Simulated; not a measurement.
# CuO2CaBr2, HSE06: a self-consistent calculation at fixed positions

Program: an electronic-structure code (development build), plane waves with its own PAW datasets. The cell is a crystal's, with a point defect. It was generated, and needn't be a real material.

## Input

Lengths are in Å, energies in eV and positions fractional. Keys for the starting density, mixing and convergence are left out.

```yaml
crystal:
  lattice:
    - [-0.001647, 3.895258, 0.001515]
    - [3.89232, -0.001647, 0.00203]
    - [1.940815, 1.943431, -8.669976]
  atoms:
    - { symbol: Cu, position: [0.97879, 0.006837, 0.016232], spin: 1.0 }
    - { symbol: O, position: [0.441439, 0.007742, 0.997998] }
    - { symbol: O, position: [0.968619, 0.505238, 0.014605] }
    - { symbol: Ca, position: [0.386435, 0.414603, 0.203568] }
    - { symbol: Br, position: [0.213999, 0.145549, 0.670235] }
    - { symbol: Br, position: [0.78777, 0.790076, 0.355326] }
kpoints:
  mp_grid: { grid: [5, 5, 2], shift: [0, 0, 0] }
magnetization:
  spin_polarized: true
scf:
  occupations: { method: fermi_dirac, width: 0.0955 }
hamiltonian:
  pseudopotentials: { kind: paw }
  xc: hse06
basis:
  ecutwfc: 420
```

## Result

- Free energy: -15145.4548 eV per cell, -2524.2425 eV per atom (its zero depends on the PAW datasets)
- Energy extrapolated to zero smearing: -15145.4431 eV per cell
- Valence electrons: 55
- k-points at the start of the run: 26
- Spin: collinear
- Total spin moment of the cell: about 1.0 μB

Electrons near each atom are the smooth valence density's integral over a sphere (radii in Å: Cu 1.40, O 0.95, Ca 1.40, Br 1.40). The spheres may overlap, only waves up to 11 Å⁻¹ are summed, and the values aren't ionic charges. The spin moments are the program's own, from other spheres that don't overlap.

| Atom | Electrons | Spin moment, μB |
|---|---|---|
| Cu 1 | 19.10 | -0.61 |
| O 2 | 5.51 | 0.54 |
| O 3 | 5.61 | 0.17 |
| Ca 4 | 8.39 | 0.00 |
| Br 5 | 5.77 | 0.71 |
| Br 6 | 6.13 | 0.01 |

Long-wave Fourier components of the smooth valence density, as its integral over the cell times exp(-iG·r), in electrons:

| h k l | d, Å | Re | Im |
|---|---|---|---|
| 0 0 1 | 8.672 | 25.5 | -10.3 |
| 0 0 2 | 4.336 | 16.9 | -7.42 |
| 1 0 0 | 3.801 | 12.8 | -2.89 |
| 1 0 1 | 3.800 | 16.1 | 2.11 |
| 0 1 0 | 3.799 | 13.3 | -3.28 |
| 0 1 1 | 3.797 | 14.7 | 3.06 |
| 1 0 -1 | 3.232 | 11.0 | -2.61 |
| 0 1 -1 | 3.230 | 9.88 | -7.18 |
| 1 0 2 | 3.229 | 10.6 | 3.82 |
| 0 1 2 | 3.227 | 10.5 | 2.25 |
| 0 0 3 | 2.891 | 22.5 | -3.00 |
| 1 -1 0 | 2.755 | 15.2 | -0.23 |
| 1 1 1 | 2.752 | 15.5 | -1.52 |
| 1 -1 1 | 2.625 | 6.63 | -5.47 |

This state isn't known to be the ground state.
